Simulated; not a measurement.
# O5CaSiLi2, r2SCAN: a self-consistent calculation at fixed positions

Program: an electronic-structure code (development build), plane waves with its own PAW datasets. The cell is a crystal's, with a point defect. It was generated, and needn't be a real material.

## Input

Lengths are in Å, energies in eV and positions fractional. Keys for the starting density, mixing and convergence are left out.

```yaml
crystal:
  lattice:
    - [-2.55787, 2.574646, 3.379867]
    - [2.67035, -2.623852, 3.505907]
    - [2.534444, 2.600427, -3.418225]
  atoms:
    - { symbol: O, position: [0.365182, 0.353576, 0.405911] }
    - { symbol: O, position: [0.655099, 0.05353, 0.008135] }
    - { symbol: O, position: [0.944803, 0.944922, 0.583102] }
    - { symbol: O, position: [0.058007, 0.65752, 0.995942] }
    - { symbol: Ca, position: [0.488626, 0.515821, 0.006416] }
    - { symbol: Si, position: [0.030592, 0.99988, 0.002107] }
    - { symbol: Li, position: [0.759539, 0.25884, 0.50185] }
    - { symbol: Li, position: [0.235845, 0.749776, 0.499187] }
    - { symbol: O, position: [0.653004, 0.909578, 0.59157] }
kpoints:
  mp_grid: { grid: [5, 4, 5], shift: [0.5, 0.0, 0.5] }
magnetization:
  spin_polarized: false
scf:
  occupations: { method: cold, width: 0.2 }
  lower_state_search: "off"
hamiltonian:
  pseudopotentials: { kind: paw }
  xc: r2scan
basis:
  ecutwfc: 500
```

## Result

- Free energy: -5717.9471 eV per cell, -635.3275 eV per atom (its zero depends on the PAW datasets)
- Energy extrapolated to zero smearing: -5717.9471 eV per cell
- Valence electrons: 50
- k-points at the start of the run: 51
- Spin: not polarised

Electrons near each atom are the smooth valence density's integral over a sphere (radii in Å: O 0.95, Ca 1.40, Si 1.40, Li 1.40). The spheres may overlap, only waves up to 11 Å⁻¹ are summed, and the values aren't ionic charges.

| Atom | Electrons |
|---|---|
| O 1 | 5.74 |
| O 2 | 5.73 |
| O 3 | 5.87 |
| O 4 | 5.77 |
| Ca 5 | 8.52 |
| Si 6 | 5.25 |
| Li 7 | 3.79 |
| Li 8 | 3.74 |
| O 9 | 5.86 |

Long-wave Fourier components of the smooth valence density, as its integral over the cell times exp(-iG·r), in electrons:

| h k l | d, Å | Re | Im |
|---|---|---|---|
| 0 1 0 | 4.218 | 2.74 | 3.67 |
| 0 1 -1 | 4.165 | -3.25 | -3.34 |
| 1 0 0 | 4.108 | -4.66 | 3.67 |
| 1 0 -1 | 4.086 | 2.76 | -3.37 |
| 1 -1 0 | 3.685 | 5.21 | 5.25 |
| 0 0 1 | 3.653 | 1.33 | 1.74 |
| 1 1 -1 | 3.441 | 2.06 | 1.35 |
| 1 -1 -1 | 2.601 | -2.42 | -1.65 |
| 1 -1 1 | 2.587 | -6.49 | -2.59 |
| 0 2 -1 | 2.558 | 8.25 | -18.3 |
| 1 1 0 | 2.521 | 5.52 | 15.4 |
| 1 1 -2 | 2.489 | 6.36 | 11.1 |
| 2 0 -1 | 2.474 | 5.81 | -8.92 |
| 1 -2 0 | 2.233 | -4.37 | 8.03 |

This state isn't known to be the ground state.
